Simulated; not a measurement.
# Na5SCoO2, revPBE: a self-consistent calculation at fixed positions

Program: an electronic-structure code (development build), plane waves with its own PAW datasets. The cell matches entry 1534561 of the Crystallography Open Database, at 0.982 times its volume per atom.

## Input

Lengths are in Å, energies in eV and positions fractional. Keys for the starting density, mixing and convergence are left out.

```yaml
crystal:
  lattice:
    - [4.570013, 0.0, 0.0]
    - [0.0, 4.570013, 0.0]
    - [0.0, 0.0, 8.00699]
  atoms:
    - { symbol: Na, position: [0.0, 0.0, 0.5] }
    - { symbol: S, position: [0.5, 0.5, 0.5] }
    - { symbol: Na, position: [0.0, 0.5, 0.2558] }
    - { symbol: Na, position: [0.5, 0.0, 0.2558] }
    - { symbol: Na, position: [0.0, 0.5, 0.7442] }
    - { symbol: Na, position: [0.5, 0.0, 0.7442] }
    - { symbol: Co, position: [0.0, 0.0, 0.0], spin: 3.0 }
    - { symbol: O, position: [0.0, 0.0, 0.2187] }
    - { symbol: O, position: [0.0, 0.0, 0.7813] }
kpoints:
  mp_grid: { grid: [4, 4, 3], shift: [0.5, 0.5, 0.0] }
magnetization:
  spin_polarized: true
scf:
  occupations: { method: fermi_dirac, width: 0.0237 }
hamiltonian:
  pseudopotentials: { kind: paw }
  xc: revpbe
basis:
  ecutwfc: 420
```

## Result

- Free energy: -14618.2052 eV per cell, -1624.2450 eV per atom (its zero depends on the PAW datasets)
- Energy extrapolated to zero smearing: -14618.2052 eV per cell
- Valence electrons: 80
- k-points at the start of the run: 6
- Spin: collinear
- Total spin moment of the cell: about 2.0 μB

Electrons near each atom are the smooth valence density's integral over a sphere (radii in Å: Na 1.40, S 1.32, Co 1.39, O 0.95). The spheres may overlap, only waves up to 11 Å⁻¹ are summed, and the values aren't ionic charges. The spin moments are the program's own, from other spheres that don't overlap.

| Atom | Electrons | Spin moment, μB |
|---|---|---|
| Na 1 | 8.40 | 0.00 |
| S 2 | 5.29 | 0.00 |
| Na 3 | 8.38 | 0.00 |
| Na 4 | 8.38 | 0.00 |
| Na 5 | 8.38 | 0.00 |
| Na 6 | 8.38 | 0.00 |
| Co 7 | 17.37 | 1.61 |
| O 8 | 5.72 | 0.14 |
| O 9 | 5.72 | 0.14 |

Long-wave Fourier components of the smooth valence density, as its integral over the cell times exp(-iG·r), in electrons:

| h k l | d, Å | Re | Im |
|---|---|---|---|
| 0 0 1 | 8.007 | 3.31 | 0.00 |
| 0 1 0 | 4.570 | 28.8 | 0.00 |
| 1 0 0 | 4.570 | 28.8 | 0.00 |
| 0 0 2 | 4.003 | -13.5 | 0.00 |
| 0 1 1 | 3.969 | 12.8 | 0.00 |
| 0 1 -1 | 3.969 | 12.8 | 0.00 |
| 1 0 1 | 3.969 | 12.8 | 0.00 |
| 1 0 -1 | 3.969 | 12.8 | 0.00 |
| 1 1 0 | 3.232 | 4.90 | 0.00 |
| 1 -1 0 | 3.232 | 4.90 | 0.00 |
| 0 1 2 | 3.011 | 8.02 | 0.00 |
| 0 1 -2 | 3.011 | 8.02 | 0.00 |
| 1 0 2 | 3.011 | 8.02 | 0.00 |
| 1 0 -2 | 3.011 | 8.02 | 0.00 |

This state isn't known to be the ground state.
